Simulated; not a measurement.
# Sb, PBE: a self-consistent calculation at fixed positions

Program: an electronic-structure code (development build), plane waves with its own PAW datasets. The system is an isolated atom, molecule or cluster in a periodic box.

## Input

Lengths are in Å, energies in eV and positions fractional. Keys for the starting density, mixing and convergence are left out.

```yaml
crystal:
  lattice:
    - [7.243706, 0.0, 0.0]
    - [0.0, 6.819153, 0.0]
    - [0.0, 0.0, 7.585588]
  atoms:
    - { symbol: Sb, position: [0.145905, 0.167191, 0.88596] }
kpoints:
  mp_grid: { grid: [1, 1, 1], shift: [0.0, 0.0, 0.0] }
magnetization:
  spin_polarized: false
scf:
  occupations: { method: fermi_dirac }
  lower_state_search: "off"
hamiltonian:
  pseudopotentials: { kind: paw }
  xc: pbe
basis:
  ecutwfc: 420
```

## Result

- Free energy: -6480.6759 eV per cell, -6480.6759 eV per atom (its zero depends on the PAW datasets)
- Energy extrapolated to zero smearing: -6480.4682 eV per cell
- Valence electrons: 15
- k-points at the start of the run: 1
- Spin: not polarised

Electrons near each atom are the smooth valence density's integral over a sphere (radii in Å: Sb 1.40). The spheres may overlap, only waves up to 11 Å⁻¹ are summed, and the values aren't ionic charges.

| Atom | Electrons |
|---|---|
| Sb 1 | 12.81 |

Long-wave Fourier components of the smooth valence density, as its integral over the cell times exp(-iG·r), in electrons:

| h k l | d, Å | Re | Im |
|---|---|---|---|
| 0 0 1 | 7.586 | 10.2 | 8.86 |
| 1 0 0 | 7.244 | 8.13 | -10.6 |
| 0 1 0 | 6.819 | 6.56 | -11.5 |
| 1 0 1 | 5.239 | 11.9 | -2.42 |
| 1 0 -1 | 5.239 | -0.76 | -12.1 |
| 0 1 1 | 5.071 | 11.4 | -3.94 |
| 0 1 -1 | 5.071 | -2.35 | -11.8 |
| 1 1 0 | 4.965 | -4.61 | -11.0 |
| 1 -1 0 | 4.965 | 11.8 | 1.59 |
| 1 1 1 | 4.154 | 3.45 | -10.4 |
| 1 1 -1 | 4.154 | -9.84 | -4.85 |
| 1 -1 1 | 4.154 | 7.24 | 8.25 |
| 1 -1 -1 | 4.154 | 9.16 | -6.04 |
| 0 0 2 | 3.793 | 1.43 | 10.3 |

This state isn't known to be the ground state.
